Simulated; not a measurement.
# Pd3BTb, PBE: a self-consistent calculation at fixed positions

Program: an electronic-structure code (development build), plane waves with its own PAW datasets. The cell is a known structure type with other elements put in, then strained and with its atoms displaced. It was generated, and needn't be a real material.

## Input

Lengths are in Å, energies in eV and positions fractional. Keys for the starting density, mixing and convergence are left out.

```yaml
crystal:
  lattice:
    - [4.36741, 0.012088, -0.195193]
    - [0.012088, 4.33829, -0.06905]
    - [-0.195193, -0.06905, 4.196071]
  atoms:
    - { symbol: Pd, position: [0.016219, 0.509994, 0.504691], spin: 1.0 }
    - { symbol: Pd, position: [0.517598, 0.994972, 0.499251], spin: -1.0 }
    - { symbol: Pd, position: [0.491079, 0.473556, 0.001242], spin: 1.0 }
    - { symbol: B, position: [0.515259, 0.498452, 0.475365] }
    - { symbol: Tb, position: [0.997736, 0.996398, 0.993452], spin: -6.0 }
kpoints:
  mp_grid: { grid: [4, 4, 4], shift: [0.0, 0.0, 0.5] }
magnetization:
  spin_polarized: true
scf:
  occupations: { method: fermi_dirac }
hamiltonian:
  pseudopotentials: { kind: paw }
  xc: pbe
basis:
  ecutwfc: 420
```

## Result

- Free energy: -31021.1090 eV per cell, -6204.2218 eV per atom (its zero depends on the PAW datasets)
- Energy extrapolated to zero smearing: -31020.9716 eV per cell
- Valence electrons: 76
- k-points at the start of the run: 32
- Spin: collinear
- Total spin moment of the cell: about -5.9 μB

Electrons near each atom are the smooth valence density's integral over a sphere (radii in Å: Pd 1.40, B 1.15, Tb 1.40). The spheres may overlap, only waves up to 11 Å⁻¹ are summed, and the values aren't ionic charges. The spin moments are the program's own, from other spheres that don't overlap.

| Atom | Electrons | Spin moment, μB |
|---|---|---|
| Pd 1 | 17.46 | 0.00 |
| Pd 2 | 17.47 | -0.01 |
| Pd 3 | 17.55 | 0.00 |
| B 4 | 3.13 | 0.00 |
| Tb 5 | 16.77 | -5.77 |

Long-wave Fourier components of the smooth valence density, as its integral over the cell times exp(-iG·r), in electrons:

| h k l | d, Å | Re | Im |
|---|---|---|---|
| 1 0 0 | 4.354 | -2.02 | -0.28 |
| 0 1 0 | 4.337 | -1.84 | -0.72 |
| 0 0 1 | 4.182 | -2.02 | 0.52 |
| 1 0 -1 | 3.163 | 1.23 | -2.01 |
| 1 1 0 | 3.078 | 1.11 | 5.83 |
| 1 -1 0 | 3.067 | 1.26 | 0.60 |
| 0 1 -1 | 3.059 | 1.40 | -3.22 |
| 0 1 1 | 2.963 | 1.23 | -2.34 |
| 1 0 1 | 2.888 | 1.15 | 0.46 |
| 1 1 -1 | 2.588 | 39.3 | 0.32 |
| 1 -1 -1 | 2.524 | 38.6 | -2.78 |
| 1 -1 1 | 2.426 | 37.0 | -2.83 |
| 1 1 1 | 2.382 | 36.0 | 0.13 |
| 2 0 0 | 2.177 | 33.6 | -2.47 |

This state isn't known to be the ground state. An open f shell has many self-consistent states, and a run often ends in a higher one.
